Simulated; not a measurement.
# Pd2Cl8, PBEsol +U: a self-consistent calculation at fixed positions

Program: an electronic-structure code (development build), plane waves with its own PAW datasets. The cell is a known structure type with other elements put in, at an estimated volume. It was generated, and needn't be a real material.

## Input

Lengths are in Å, energies in eV and positions fractional. Keys for the starting density, mixing and convergence are left out.

```yaml
crystal:
  lattice:
    - [0.0, 5.92471723, 3.64519464]
    - [0.0, -5.92471723, 3.64519464]
    - [6.1199955, 0.0, -3.64519464]
  atoms:
    - { symbol: Pd, position: [0.0, 0.0, 0.0], spin: 1.0 }
    - { symbol: Pd, position: [0.75, 0.25, 0.5], spin: -1.0 }
    - { symbol: Cl, position: [0.2787, 0.0055, 0.3182], spin: 0.0 }
    - { symbol: Cl, position: [0.6873, 0.9605, 0.6818], spin: 0.0 }
    - { symbol: Cl, position: [0.7105, 0.9373, 0.1818], spin: 0.0 }
    - { symbol: Cl, position: [0.7555, 0.5287, 0.8182], spin: 0.0 }
    - { symbol: Cl, position: [0.7701, 0.4919, 0.326], spin: 0.0 }
    - { symbol: Cl, position: [0.1659, 0.4441, 0.674], spin: 0.0 }
    - { symbol: Cl, position: [0.1941, 0.4159, 0.174], spin: 0.0 }
    - { symbol: Cl, position: [0.2419, 0.0201, 0.826], spin: 0.0 }
kpoints:
  mp_grid: { grid: [3, 3, 3], shift: [0.0, 0.0, 0.0] }
magnetization:
  spin_polarized: true
scf:
  occupations: { method: gaussian, width: 0.0488 }
hamiltonian:
  pseudopotentials: { kind: paw }
  xc: pbesol
  hubbard:
    projectors: all-electron-ortho-atomic
    sites:
      - { species: Pd, l: d, u_eff: 1.53 }
      - { species: Cl, l: p, u_eff: 0.0 }
    v: [{ species: [Pd, Cl], l: [d, p], v: 1.53, r_cut: 2.785 }]
basis:
  ecutwfc: 420
```

## Result

- Free energy: -22301.9113 eV per cell, -2230.1911 eV per atom (its zero depends on the PAW datasets)
- Energy extrapolated to zero smearing: -22301.9110 eV per cell
- Valence electrons: 92
- k-points at the start of the run: 10
- Spin: collinear, with every site's spin moment under 0.01 μB

Electrons near each atom are the smooth valence density's integral over a sphere (radii in Å: Pd 1.40, Cl 1.28). The spheres may overlap, only waves up to 11 Å⁻¹ are summed, and the values aren't ionic charges.

| Atom | Electrons |
|---|---|
| Pd 1 | 17.04 |
| Pd 2 | 17.04 |
| Cl 3 | 6.02 |
| Cl 4 | 6.02 |
| Cl 5 | 6.02 |
| Cl 6 | 6.02 |
| Cl 7 | 6.07 |
| Cl 8 | 6.07 |
| Cl 9 | 6.07 |
| Cl 10 | 6.07 |

Long-wave Fourier components of the smooth valence density, as its integral over the cell times exp(-iG·r), in electrons:

| h k l | d, Å | Re | Im |
|---|---|---|---|
| 0 1 0 | 5.537 | 15.8 | -17.0 |
| 0 1 -1 | 5.537 | 17.0 | 15.8 |
| 1 0 0 | 5.537 | 17.0 | 15.8 |
| 1 0 -1 | 5.537 | 15.8 | -17.0 |
| 1 -1 1 | 4.257 | 30.5 | 0.00 |
| 1 -1 -1 | 4.257 | 30.5 | 0.00 |
| 0 1 1 | 3.410 | 12.3 | 12.3 |
| 0 1 -2 | 3.410 | 12.3 | -12.3 |
| 1 0 1 | 3.410 | 12.3 | -12.3 |
| 1 0 -2 | 3.410 | 12.3 | 12.3 |
| 1 -2 0 | 3.341 | 11.9 | -11.9 |
| 1 -2 1 | 3.341 | 11.9 | 11.9 |
| 2 -1 0 | 3.341 | 11.9 | -11.9 |
| 2 -1 -1 | 3.341 | 11.9 | 11.9 |

This state isn't known to be the ground state.
